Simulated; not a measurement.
# Co4As4, PBEsol: a self-consistent calculation at fixed positions

Program: an electronic-structure code (development build), plane waves with its own PAW datasets. The cell matches entry 9008927 of the Crystallography Open Database, at 1.021 times its volume per atom.

## Input

Lengths are in Å, energies in eV and positions fractional. Keys for the starting density, mixing and convergence are left out.

```yaml
crystal:
  lattice:
    - [5.909083, 0.0, 0.0]
    - [0.0, 5.328142, 0.0]
    - [0.0, 0.0, 3.481617]
  atoms:
    - { symbol: Co, position: [0.25, 0.0, 0.25] }
    - { symbol: Co, position: [0.75, 0.0, 0.75] }
    - { symbol: Co, position: [0.75, 0.5, 0.75] }
    - { symbol: Co, position: [0.25, 0.5, 0.25] }
    - { symbol: As, position: [0.6, 0.25, 0.25] }
    - { symbol: As, position: [0.4, 0.75, 0.75] }
    - { symbol: As, position: [0.1, 0.25, 0.75] }
    - { symbol: As, position: [0.9, 0.75, 0.25] }
kpoints:
  mp_grid: { grid: [3, 4, 5], shift: [0.0, 0.0, 0.5] }
magnetization:
  spin_polarized: false
scf:
  occupations: { method: fermi_dirac }
  lower_state_search: "off"
hamiltonian:
  pseudopotentials: { kind: paw }
  xc: pbesol
basis:
  ecutwfc: 420
```

## Result

- Free energy: -39626.2411 eV per cell, -4953.2801 eV per atom (its zero depends on the PAW datasets)
- Energy extrapolated to zero smearing: -39626.1357 eV per cell
- Valence electrons: 128
- k-points at the start of the run: 18
- Spin: not polarised

Electrons near each atom are the smooth valence density's integral over a sphere (radii in Å: Co 1.39, As 1.40). The spheres may overlap, only waves up to 11 Å⁻¹ are summed, and the values aren't ionic charges.

| Atom | Electrons |
|---|---|
| Co 1 | 17.18 |
| Co 2 | 17.18 |
| Co 3 | 17.18 |
| Co 4 | 17.18 |
| As 5 | 14.37 |
| As 6 | 14.37 |
| As 7 | 14.37 |
| As 8 | 14.37 |

Long-wave Fourier components of the smooth valence density, as the integral over the cell of the density times exp(-iG·r), in electrons:

| h k l | d, Å | Re | Im |
|---|---|---|---|
| 1 0 1 | 3.000 | -26.9 | 0.00 |
| 1 0 -1 | 3.000 | 26.9 | 0.00 |
| 2 0 0 | 2.954 | -37.8 | 0.00 |
| 0 2 0 | 2.664 | 10.5 | 0.00 |
| 1 1 1 | 2.614 | 29.3 | 0.00 |
| 1 1 -1 | 2.614 | -29.3 | 0.00 |
| 1 -1 1 | 2.614 | -29.3 | 0.00 |
| 1 -1 -1 | 2.614 | 29.3 | 0.00 |
| 2 1 0 | 2.584 | -34.2 | 0.00 |
| 2 -1 0 | 2.584 | 34.2 | 0.00 |
| 1 2 1 | 1.992 | -54.8 | 0.00 |
| 1 2 -1 | 1.992 | 54.8 | 0.00 |
| 1 -2 1 | 1.992 | -54.8 | 0.00 |
| 1 -2 -1 | 1.992 | 54.8 | 0.00 |

This state isn't known to be the ground state. Spin polarisation was switched off, and a magnetic state may lie much lower.
